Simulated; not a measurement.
# Pd5AsMn, PBE: a self-consistent calculation at fixed positions

Program: an electronic-structure code (development build), plane waves with its own PAW datasets. The cell is a known structure type with other elements put in, then strained and with its atoms displaced. It was generated, and needn't be a real material.

## Input

Lengths are in Å, energies in eV and positions fractional. Keys for the starting density, mixing and convergence are left out.

```yaml
crystal:
  lattice:
    - [3.942496, -0.106226, 0.025883]
    - [-0.106226, 3.983256, -0.012319]
    - [0.046698, -0.022226, 7.247901]
  atoms:
    - { symbol: Pd, position: [0.054284, 0.522928, 0.263023] }
    - { symbol: Pd, position: [0.478853, 0.06815, 0.302004] }
    - { symbol: Pd, position: [0.014831, 0.48287, 0.709789] }
    - { symbol: Pd, position: [0.554381, 0.072564, 0.71757] }
    - { symbol: Pd, position: [0.979477, 0.008115, 0.014427] }
    - { symbol: As, position: [0.985444, 0.97188, 0.542828] }
    - { symbol: Mn, position: [0.540339, 0.527166, 0.046501] }
kpoints:
  mp_grid: { grid: [5, 5, 3], shift: [0.5, 0.0, 0.5] }
magnetization:
  spin_polarized: false
scf:
  occupations: { method: fermi_dirac }
  lower_state_search: "off"
hamiltonian:
  pseudopotentials: { kind: paw }
  xc: pbe
basis:
  ecutwfc: 420
```

## Result

- Free energy: -43617.3303 eV per cell, -6231.0472 eV per atom (its zero depends on the PAW datasets)
- Energy extrapolated to zero smearing: -43617.1260 eV per cell
- Valence electrons: 120
- k-points at the start of the run: 38
- Spin: not polarised

Electrons near each atom are the smooth valence density's integral over a sphere (radii in Å: Pd 1.40, As 1.40, Mn 1.40). The spheres may overlap, only waves up to 11 Å⁻¹ are summed, and the values aren't ionic charges.

| Atom | Electrons |
|---|---|
| Pd 1 | 17.40 |
| Pd 2 | 17.34 |
| Pd 3 | 17.57 |
| Pd 4 | 17.64 |
| Pd 5 | 17.27 |
| As 6 | 14.71 |
| Mn 7 | 14.32 |

Long-wave Fourier components of the smooth valence density, as its integral over the cell times exp(-iG·r), in electrons:

| h k l | d, Å | Re | Im |
|---|---|---|---|
| 0 0 1 | 7.247 | 2.40 | -1.79 |
| 0 1 0 | 3.979 | 11.1 | -8.01 |
| 1 0 0 | 3.938 | 13.7 | 2.76 |
| 0 0 2 | 3.624 | -15.1 | -16.0 |
| 0 1 -1 | 3.496 | -13.6 | -3.01 |
| 0 1 1 | 3.480 | -6.30 | 7.79 |
| 1 0 1 | 3.479 | -14.1 | 9.13 |
| 1 0 -1 | 3.442 | 2.56 | -1.68 |
| 1 -1 0 | 2.877 | -11.9 | -2.43 |
| 1 1 0 | 2.727 | -9.33 | 15.0 |
| 0 1 -2 | 2.687 | 11.8 | 5.29 |
| 1 -1 1 | 2.686 | 15.0 | 0.43 |
| 1 0 2 | 2.684 | 13.3 | -1.10 |
| 0 1 2 | 2.672 | 15.0 | 13.6 |

This state isn't known to be the ground state.
